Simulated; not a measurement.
# Nb2Mn2Rb2, PBE: a self-consistent calculation at fixed positions

Program: an electronic-structure code (development build), plane waves with its own PAW datasets. The cell is a known structure type with other elements put in, then strained and with its atoms displaced. It was generated, and needn't be a real material.

## Input

Lengths are in Å, energies in eV and positions fractional. Keys for the starting density, mixing and convergence are left out.

```yaml
crystal:
  lattice:
    - [4.170851, 0.142816, -0.000191]
    - [0.142816, 4.499807, 0.115971]
    - [-0.000349, 0.212543, 7.952597]
  atoms:
    - { symbol: Nb, position: [0.976975, 0.507342, 0.187498] }
    - { symbol: Nb, position: [0.499102, 0.030708, 0.809781] }
    - { symbol: Mn, position: [0.0419, 0.021631, 0.007264] }
    - { symbol: Mn, position: [0.499245, 0.491441, 0.010934] }
    - { symbol: Rb, position: [0.02217, 0.492755, 0.644664] }
    - { symbol: Rb, position: [0.505444, 0.007734, 0.350008] }
kpoints:
  mp_grid: { grid: [4, 4, 3], shift: [0.0, 0.0, 0.5] }
magnetization:
  spin_polarized: false
scf:
  occupations: { method: fermi_dirac }
  lower_state_search: "off"
hamiltonian:
  pseudopotentials: { kind: paw }
  xc: pbe
basis:
  ecutwfc: 420
```

## Result

- Free energy: -23429.3558 eV per cell, -3904.8926 eV per atom (its zero depends on the PAW datasets)
- Energy extrapolated to zero smearing: -23429.2519 eV per cell
- Valence electrons: 74
- k-points at the start of the run: 26
- Spin: not polarised

Electrons near each atom are the smooth valence density's integral over a sphere (radii in Å: Nb 1.40, Mn 1.40, Rb 1.40). The spheres may overlap, only waves up to 11 Å⁻¹ are summed, and the values aren't ionic charges.

| Atom | Electrons |
|---|---|
| Nb 1 | 11.39 |
| Nb 2 | 11.29 |
| Mn 3 | 14.47 |
| Mn 4 | 14.50 |
| Rb 5 | 7.55 |
| Rb 6 | 7.55 |

Long-wave Fourier components of the smooth valence density, as its integral over the cell times exp(-iG·r), in electrons:

| h k l | d, Å | Re | Im |
|---|---|---|---|
| 0 0 1 | 7.944 | 27.8 | -1.71 |
| 0 1 0 | 4.488 | -0.28 | -4.34 |
| 1 0 0 | 4.164 | -0.56 | -2.61 |
| 0 1 1 | 3.998 | 1.64 | 5.03 |
| 0 0 2 | 3.972 | 8.30 | -3.05 |
| 0 1 -1 | 3.822 | -1.86 | -9.67 |
| 1 0 -1 | 3.692 | -2.07 | 4.26 |
| 1 0 1 | 3.684 | 1.29 | -8.87 |
| 1 1 0 | 3.158 | -2.28 | -2.16 |
| 0 1 2 | 3.055 | 0.59 | 17.2 |
| 1 1 1 | 2.970 | 17.7 | -4.67 |
| 1 -1 0 | 2.957 | -0.63 | -3.75 |
| 1 1 -1 | 2.900 | 21.2 | -2.61 |
| 0 1 -2 | 2.900 | -1.22 | -18.4 |

This state isn't known to be the ground state.
